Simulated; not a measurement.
# Sr3Ga3H3Si3, PBE: a self-consistent calculation at fixed positions

Program: an electronic-structure code (development build), plane waves with its own PAW datasets. The cell is a slab in vacuum. It was generated, and needn't be a real material.

## Input

Lengths are in Å, energies in eV and positions fractional. Keys for the starting density, mixing and convergence are left out.

```yaml
crystal:
  lattice:
    - [4.230202, 0.0, 0.0]
    - [1.928508, -3.715661, 0.0]
    - [0.0, 0.0, 26.532521]
  atoms:
    - { symbol: Sr, position: [0.060832, 0.962021, 0.048617] }
    - { symbol: Sr, position: [0.122032, 0.911816, 0.242551] }
    - { symbol: Sr, position: [0.304653, 0.829359, 0.428123] }
    - { symbol: Ga, position: [0.800553, 0.551159, 0.155287] }
    - { symbol: Ga, position: [0.915732, 0.516724, 0.344725] }
    - { symbol: Ga, position: [0.035678, 0.462088, 0.530507] }
    - { symbol: H, position: [0.700845, 0.642913, 0.034623] }
    - { symbol: H, position: [0.818913, 0.554953, 0.22364] }
    - { symbol: H, position: [0.970615, 0.489991, 0.406317] }
    - { symbol: Si, position: [0.467087, 0.224309, 0.132303] }
    - { symbol: Si, position: [0.56654, 0.213026, 0.320023] }
    - { symbol: Si, position: [0.678791, 0.130247, 0.506479] }
kpoints:
  mp_grid: { grid: [5, 5, 1], shift: [0.0, 0.5, 0.0] }
magnetization:
  spin_polarized: false
scf:
  occupations: { method: gaussian, width: 0.0232 }
  lower_state_search: "off"
hamiltonian:
  pseudopotentials: { kind: paw }
  xc: pbe
basis:
  ecutwfc: 420
```

## Result

- Free energy: -23939.8455 eV per cell, -1994.9871 eV per atom (its zero depends on the PAW datasets)
- Energy extrapolated to zero smearing: -23939.8455 eV per cell
- Valence electrons: 84
- k-points at the start of the run: 13
- Spin: not polarised

Electrons near each atom are the smooth valence density's integral over a sphere (radii in Å: Sr 1.40, Ga 1.40, H 0.66, Si 1.40). The spheres may overlap, only waves up to 11 Å⁻¹ are summed, and the values aren't ionic charges.

| Atom | Electrons |
|---|---|
| Sr 1 | 8.01 |
| Sr 2 | 8.04 |
| Sr 3 | 8.04 |
| Ga 4 | 12.12 |
| Ga 5 | 12.24 |
| Ga 6 | 11.91 |
| H 7 | 0.63 |
| H 8 | 0.66 |
| H 9 | 0.69 |
| Si 10 | 3.26 |
| Si 11 | 3.29 |
| Si 12 | 3.23 |

Long-wave Fourier components of the smooth valence density, as the integral over the cell of the density times exp(-iG·r), in electrons:

| h k l | d, Å | Re | Im |
|---|---|---|---|
| 0 0 1 | 26.532 | -14.4 | -44.1 |
| 0 0 2 | 13.266 | 7.86 | -4.74 |
| 0 0 3 | 8.844 | -10.5 | -7.07 |
| 0 0 4 | 6.633 | 0.33 | -9.13 |
| 0 0 5 | 5.306 | -4.28 | 14.0 |
| 0 0 6 | 4.422 | 13.6 | -14.5 |
| 0 0 7 | 3.790 | -1.86 | -0.39 |
| 1 0 0 | 3.755 | 25.7 | 4.87 |
| 1 0 1 | 3.718 | 0.62 | -4.70 |
| 1 0 -1 | 3.718 | -13.3 | 16.8 |
| 0 1 0 | 3.716 | -16.4 | 7.34 |
| 0 1 1 | 3.680 | 18.6 | 9.46 |
| 0 1 -1 | 3.680 | 4.50 | -5.35 |
| 1 0 2 | 3.613 | 9.31 | -9.22 |

This state isn't known to be the ground state.
